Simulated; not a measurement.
# Ge2O6Li4F, r2SCAN: a self-consistent calculation at fixed positions

Program: an electronic-structure code (development build), plane waves with its own PAW datasets. The cell is a crystal's, with a point defect. It was generated, and needn't be a real material.

## Input

Lengths are in Å, energies in eV and positions fractional. Keys for the starting density, mixing and convergence are left out.

```yaml
crystal:
  lattice:
    - [0.001491, 5.564848, 0.004301]
    - [4.89476, -2.781114, 0.00528]
    - [-0.007471, -0.0038, -4.917197]
  atoms:
    - { symbol: Ge, position: [0.150193, 0.015866, 0.485033] }
    - { symbol: Ge, position: [0.832642, 0.000525, 0.990978] }
    - { symbol: O, position: [0.108447, 0.984099, 0.12291] }
    - { symbol: O, position: [0.869816, 0.001712, 0.63874] }
    - { symbol: Li, position: [0.514025, 0.377621, 0.967663] }
    - { symbol: Li, position: [0.493216, 0.669027, 0.477966] }
    - { symbol: Li, position: [0.150407, 0.622685, 0.994618] }
    - { symbol: Li, position: [0.811518, 0.334014, 0.489409] }
    - { symbol: O, position: [0.479948, 0.328664, 0.594049] }
    - { symbol: O, position: [0.509684, 0.681903, 0.09948] }
    - { symbol: O, position: [0.165873, 0.69992, 0.606777] }
    - { symbol: O, position: [0.826638, 0.289906, 0.11636] }
    - { symbol: F, position: [0.82928, 0.683192, 0.722539] }
kpoints:
  mp_grid: { grid: [4, 4, 4], shift: [0.0, 0.5, 0.5] }
magnetization:
  spin_polarized: false
scf:
  occupations: { method: cold, width: 0.2364 }
  lower_state_search: "off"
hamiltonian:
  pseudopotentials: { kind: paw }
  xc: r2scan
basis:
  ecutwfc: 500
```

## Result

- Free energy: -13649.5089 eV per cell, -1049.9622 eV per atom (its zero depends on the PAW datasets)
- Energy extrapolated to zero smearing: -13649.4956 eV per cell
- Valence electrons: 83
- k-points at the start of the run: 32
- Spin: not polarised

Electrons near each atom are the smooth valence density's integral over a sphere (radii in Å: Ge 1.40, O 0.95, Li 1.40, F 0.96). The spheres may overlap, only waves up to 11 Å⁻¹ are summed, and the values aren't ionic charges.

| Atom | Electrons |
|---|---|
| Ge 1 | 14.44 |
| Ge 2 | 14.92 |
| O 3 | 5.89 |
| O 4 | 5.98 |
| Li 5 | 3.73 |
| Li 6 | 3.65 |
| Li 7 | 3.52 |
| Li 8 | 3.65 |
| O 9 | 5.69 |
| O 10 | 5.73 |
| O 11 | 5.61 |
| O 12 | 5.77 |
| F 13 | 6.80 |

Long-wave Fourier components of the smooth valence density, as its integral over the cell times exp(-iG·r), in electrons:

| h k l | d, Å | Re | Im |
|---|---|---|---|
| 0 0 1 | 4.917 | -0.90 | 5.81 |
| 0 1 0 | 4.896 | 17.6 | 5.16 |
| 1 0 0 | 4.839 | 15.3 | 7.00 |
| 1 -1 0 | 4.837 | 17.7 | -2.60 |
| 0 1 -1 | 3.475 | 6.08 | 3.36 |
| 0 1 1 | 3.464 | -5.09 | -2.10 |
| 1 0 -1 | 3.454 | 4.37 | 13.4 |
| 1 -1 1 | 3.449 | 3.08 | 22.2 |
| 1 -1 -1 | 3.448 | -6.89 | 14.3 |
| 1 0 1 | 3.444 | -5.38 | 18.1 |
| 1 1 0 | 2.816 | 23.7 | 1.36 |
| 1 -2 0 | 2.815 | 20.6 | 0.69 |
| 2 -1 0 | 2.782 | -15.3 | -1.16 |
| 0 0 2 | 2.459 | 22.2 | -20.2 |

This state isn't known to be the ground state.
